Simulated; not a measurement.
# CdN3O6Rb, PBE: a self-consistent calculation at fixed positions

Program: an electronic-structure code (development build), plane waves with its own PAW datasets. The cell is a slab in vacuum. It was generated, and needn't be a real material.

## Input

Lengths are in Å, energies in eV and positions fractional. Keys for the starting density, mixing and convergence are left out.

```yaml
crystal:
  lattice:
    - [5.283277, 0.0, 0.0]
    - [0.11049, -5.236895, 0.0]
    - [0.0, 0.0, 21.20866951]
  atoms:
    - { symbol: Cd, position: [0.042532, 0.031674, 0.53543727] }
    - { symbol: "N", position: [0.469337, 0.046971, 0.54640357] }
    - { symbol: "N", position: [0.084275, 0.032753, 0.40459057] }
    - { symbol: "N", position: [0.03222, 0.449989, 0.55505444] }
    - { symbol: O, position: [0.591909, 0.053986, 0.49703382] }
    - { symbol: O, position: [0.075657, 0.840207, 0.42880008] }
    - { symbol: O, position: [0.836516, 0.588233, 0.55174545] }
    - { symbol: O, position: [0.580981, 0.062603, 0.59540944] }
    - { symbol: O, position: [0.063822, 0.225391, 0.43201538] }
    - { symbol: O, position: [0.261549, 0.587359, 0.55198367] }
    - { symbol: Rb, position: [0.560832, 0.544261, 0.41876054] }
kpoints:
  mp_grid: { grid: [4, 4, 1], shift: [0.0, 0.5, 0.0] }
magnetization:
  spin_polarized: false
scf:
  occupations: { method: fermi_dirac }
hamiltonian:
  pseudopotentials: { kind: paw }
  xc: pbe
basis:
  ecutwfc: 420
efield:
  axis: 3
  dipole_correction: true
```

## Result

- Free energy: -16068.2574 eV per cell, -1460.7507 eV per atom (its zero depends on the PAW datasets)
- Energy extrapolated to zero smearing: -16068.2572 eV per cell
- Valence electrons: 80
- k-points at the start of the run: 8
- Spin: not polarised

Electrons near each atom are the smooth valence density's integral over a sphere (radii in Å: Cd 1.40, N 1.02, O 0.95, Rb 1.40). The spheres may overlap, only waves up to 11 Å⁻¹ are summed, and the values aren't ionic charges.

| Atom | Electrons |
|---|---|
| Cd 1 | 18.65 |
| N 2 | 6.33 |
| N 3 | 6.89 |
| N 4 | 5.56 |
| O 5 | 6.02 |
| O 6 | 6.26 |
| O 7 | 5.90 |
| O 8 | 6.02 |
| O 9 | 6.17 |
| O 10 | 5.63 |
| Rb 11 | 7.43 |

Long-wave Fourier components of the smooth valence density, as its integral over the cell times exp(-iG·r), in electrons:

| h k l | d, Å | Re | Im |
|---|---|---|---|
| 0 0 1 | 21.209 | -73.5 | 2.49 |
| 0 0 2 | 10.604 | 55.9 | -5.87 |
| 0 0 3 | 7.070 | -32.5 | 10.4 |
| 0 0 4 | 5.302 | 9.49 | -15.6 |
| 1 0 0 | 5.282 | 17.0 | -5.81 |
| 0 1 0 | 5.237 | 19.3 | -4.01 |
| 1 0 1 | 5.125 | -18.1 | 4.04 |
| 1 0 -1 | 5.125 | -14.7 | 6.88 |
| 0 1 1 | 5.084 | -17.1 | 6.06 |
| 0 1 -1 | 5.084 | -19.1 | 1.42 |
| 1 0 2 | 4.728 | 16.8 | -3.02 |
| 1 0 -2 | 4.728 | 11.9 | -5.87 |
| 0 1 2 | 4.696 | 13.5 | -7.14 |
| 0 1 -2 | 4.696 | 16.6 | 1.02 |

This state isn't known to be the ground state.
